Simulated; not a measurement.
# Ni2Sm, a composed functional: a self-consistent calculation at fixed positions

Program: an electronic-structure code (development build), plane waves with its own PAW datasets. The cell is a known structure type with other elements put in, at an estimated volume. It was generated, and needn't be a real material.

## Input

Lengths are in Å, energies in eV and positions fractional. Keys for the starting density, mixing and convergence are left out.

```yaml
crystal:
  lattice:
    - [0.0, 3.525967, 0.0]
    - [3.525967, 0.0, 0.0]
    - [1.762983, 1.762983, -4.418638]
  atoms:
    - { symbol: Ni, position: [0.333, 0.333, 0.334] }
    - { symbol: Ni, position: [0.667, 0.667, 0.666] }
    - { symbol: Sm, position: [0.0, 0.0, 0.0] }
kpoints:
  mp_grid: { grid: [6, 6, 4], shift: [0.0, 0.0, 0.5] }
magnetization:
  spin_polarized: false
scf:
  occupations: { method: fermi_dirac }
  lower_state_search: "off"
hamiltonian:
  pseudopotentials: { kind: paw }
  xc: { exchange: { rpbe: 0.82, slater: 0.18 }, correlation: vwn5 }
basis:
  ecutwfc: 420
```

## Result

- Free energy: -19987.2256 eV per cell, -6662.4085 eV per atom (its zero depends on the PAW datasets)
- Energy extrapolated to zero smearing: -19986.8940 eV per cell
- Valence electrons: 52
- k-points at the start of the run: 42
- Spin: not polarised

Electrons near each atom are the smooth valence density's integral over a sphere (radii in Å: Ni 1.38, Sm 1.40). The spheres may overlap, only waves up to 11 Å⁻¹ are summed, and the values aren't ionic charges.

| Atom | Electrons |
|---|---|
| Ni 1 | 17.40 |
| Ni 2 | 17.40 |
| Sm 3 | 13.78 |

Long-wave Fourier components of the smooth valence density, as the integral over the cell of the density times exp(-iG·r), in electrons:

| h k l | d, Å | Re | Im |
|---|---|---|---|
| 0 0 1 | 4.419 | -4.16 | 0.00 |
| 0 1 1 | 3.275 | -4.79 | 0.00 |
| 1 0 1 | 3.275 | -4.79 | 0.00 |
| 0 1 0 | 3.275 | -4.79 | 0.00 |
| 1 0 0 | 3.275 | -4.79 | 0.00 |
| 1 1 1 | 2.493 | 31.7 | 0.00 |
| 1 -1 0 | 2.493 | 31.7 | 0.00 |
| 0 1 2 | 2.261 | 29.3 | 0.00 |
| 0 1 -1 | 2.261 | 29.3 | 0.00 |
| 1 0 2 | 2.261 | 29.3 | 0.00 |
| 1 0 -1 | 2.261 | 29.3 | 0.00 |
| 0 0 2 | 2.209 | -5.26 | 0.00 |
| 1 1 0 | 2.171 | -5.37 | 0.00 |
| 1 1 2 | 2.171 | -5.37 | 0.00 |

This state isn't known to be the ground state. Spin polarisation was switched off, and a magnetic state may lie much lower.
